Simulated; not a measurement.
# S4K2Fe2, PBE: a self-consistent calculation at fixed positions

Program: an electronic-structure code (development build), plane waves with its own PAW datasets. The cell is a known structure type with other elements put in, at an estimated volume. It was generated, and needn't be a real material.

## Input

Lengths are in Å, energies in eV and positions fractional. Keys for the starting density, mixing and convergence are left out.

```yaml
crystal:
  lattice:
    - [0.0, 0.0, 5.392381]
    - [7.093667, 0.0, 0.0]
    - [3.546834, 5.929629, -2.69619]
  atoms:
    - { symbol: S, position: [0.0, 0.244, 0.0] }
    - { symbol: S, position: [0.0, 0.756, 0.0] }
    - { symbol: K, position: [0.329, 0.671, 0.658] }
    - { symbol: K, position: [0.671, 0.329, 0.342] }
    - { symbol: Fe, position: [0.242, 0.0, 0.0] }
    - { symbol: Fe, position: [0.758, 0.0, 0.0] }
    - { symbol: S, position: [0.651, 0.849, 0.302] }
    - { symbol: S, position: [0.349, 0.151, 0.698] }
kpoints:
  mp_grid: { grid: [4, 3, 3], shift: [0.0, 0.0, 0.0] }
magnetization:
  spin_polarized: false
scf:
  occupations: { method: fermi_dirac }
  lower_state_search: "off"
hamiltonian:
  pseudopotentials: { kind: paw }
  xc: pbe
basis:
  ecutwfc: 420
```

## Result

- Free energy: -15650.2534 eV per cell, -1956.2817 eV per atom (its zero depends on the PAW datasets)
- Energy extrapolated to zero smearing: -15650.1084 eV per cell
- Valence electrons: 74
- k-points at the start of the run: 14
- Spin: not polarised

Electrons near each atom are the smooth valence density's integral over a sphere (radii in Å: S 1.32, K 1.40, Fe 1.40). The spheres may overlap, only waves up to 11 Å⁻¹ are summed, and the values aren't ionic charges.

| Atom | Electrons |
|---|---|
| S 1 | 5.38 |
| S 2 | 5.38 |
| K 3 | 7.78 |
| K 4 | 7.78 |
| Fe 5 | 16.09 |
| Fe 6 | 16.09 |
| S 7 | 5.31 |
| S 8 | 5.31 |

Long-wave Fourier components of the smooth valence density, as the integral over the cell of the density times exp(-iG·r), in electrons:

| h k l | d, Å | Re | Im |
|---|---|---|---|
| 0 1 1 | 6.088 | 28.2 | 0.00 |
| 0 1 0 | 6.088 | 28.2 | 0.00 |
| 0 0 1 | 5.930 | 27.5 | 0.00 |
| 1 0 0 | 4.909 | -1.39 | 0.00 |
| 1 0 -1 | 4.909 | -1.39 | 0.00 |
| 1 -1 -1 | 4.293 | 6.30 | 0.00 |
| 1 1 0 | 4.293 | 6.30 | 0.00 |
| 0 2 1 | 3.547 | 36.0 | 0.00 |
| 1 1 1 | 3.477 | -2.59 | 0.00 |
| 1 1 -1 | 3.477 | -2.59 | 0.00 |
| 1 -1 0 | 3.477 | -2.59 | 0.00 |
| 1 -1 -2 | 3.477 | -2.59 | 0.00 |
| 0 1 2 | 3.453 | 29.7 | 0.00 |
| 0 1 -1 | 3.453 | 29.7 | 0.00 |

This state isn't known to be the ground state. Spin polarisation was switched off, and a magnetic state may lie much lower.
